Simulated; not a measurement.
# Si2S2Zr2, PBE: a self-consistent calculation at fixed positions

Program: an electronic-structure code (development build), plane waves with its own PAW datasets. The cell is a known structure type with other elements put in, then strained and with its atoms displaced. It was generated, and needn't be a real material.

## Input

Lengths are in Å, energies in eV and positions fractional. Keys for the starting density, mixing and convergence are left out.

```yaml
crystal:
  lattice:
    - [3.45031, 0.004357, -0.015205]
    - [0.004357, 3.41413, 0.003795]
    - [-0.035076, 0.008754, 7.93099]
  atoms:
    - { symbol: Si, position: [0.036652, 0.960128, 0.997222] }
    - { symbol: Si, position: [0.449513, 0.447539, 0.00336] }
    - { symbol: S, position: [0.544239, 0.034897, 0.582654] }
    - { symbol: S, position: [0.035215, 0.522527, 0.381313] }
    - { symbol: Zr, position: [0.550483, 0.913467, 0.234865] }
    - { symbol: Zr, position: [0.059425, 0.44956, 0.716478] }
kpoints:
  mp_grid: { grid: [5, 5, 3], shift: [0.0, 0.0, 0.5] }
magnetization:
  spin_polarized: false
scf:
  occupations: { method: fermi_dirac }
  lower_state_search: "off"
hamiltonian:
  pseudopotentials: { kind: paw }
  xc: pbe
basis:
  ecutwfc: 420
```

## Result

- Free energy: -11448.1012 eV per cell, -1908.0169 eV per atom (its zero depends on the PAW datasets)
- Energy extrapolated to zero smearing: -11448.0851 eV per cell
- Valence electrons: 44
- k-points at the start of the run: 38
- Spin: not polarised

Electrons near each atom are the smooth valence density's integral over a sphere (radii in Å: Si 1.40, S 1.32, Zr 1.40). The spheres may overlap, only waves up to 11 Å⁻¹ are summed, and the values aren't ionic charges.

| Atom | Electrons |
|---|---|
| Si 1 | 4.05 |
| Si 2 | 4.09 |
| S 3 | 5.55 |
| S 4 | 5.56 |
| Zr 5 | 10.51 |
| Zr 6 | 10.24 |

Long-wave Fourier components of the smooth valence density, as its integral over the cell times exp(-iG·r), in electrons:

| h k l | d, Å | Re | Im |
|---|---|---|---|
| 0 0 1 | 7.931 | -3.00 | -1.19 |
| 0 0 2 | 3.965 | -8.60 | -4.17 |
| 1 0 0 | 3.450 | -0.13 | -1.08 |
| 0 1 0 | 3.414 | -0.60 | 1.07 |
| 1 0 -1 | 3.174 | -4.88 | -8.83 |
| 1 0 1 | 3.154 | 1.93 | 8.15 |
| 0 1 1 | 3.138 | 7.24 | -6.88 |
| 0 1 -1 | 3.133 | -4.30 | 8.66 |
| 0 0 3 | 2.644 | 4.15 | 1.13 |
| 1 0 -2 | 2.614 | -0.88 | -2.83 |
| 1 0 2 | 2.592 | 0.12 | 2.64 |
| 0 1 2 | 2.590 | 0.12 | -3.88 |
| 0 1 -2 | 2.584 | 1.83 | 1.16 |
| 1 1 0 | 2.430 | -11.0 | 0.96 |

This state isn't known to be the ground state.
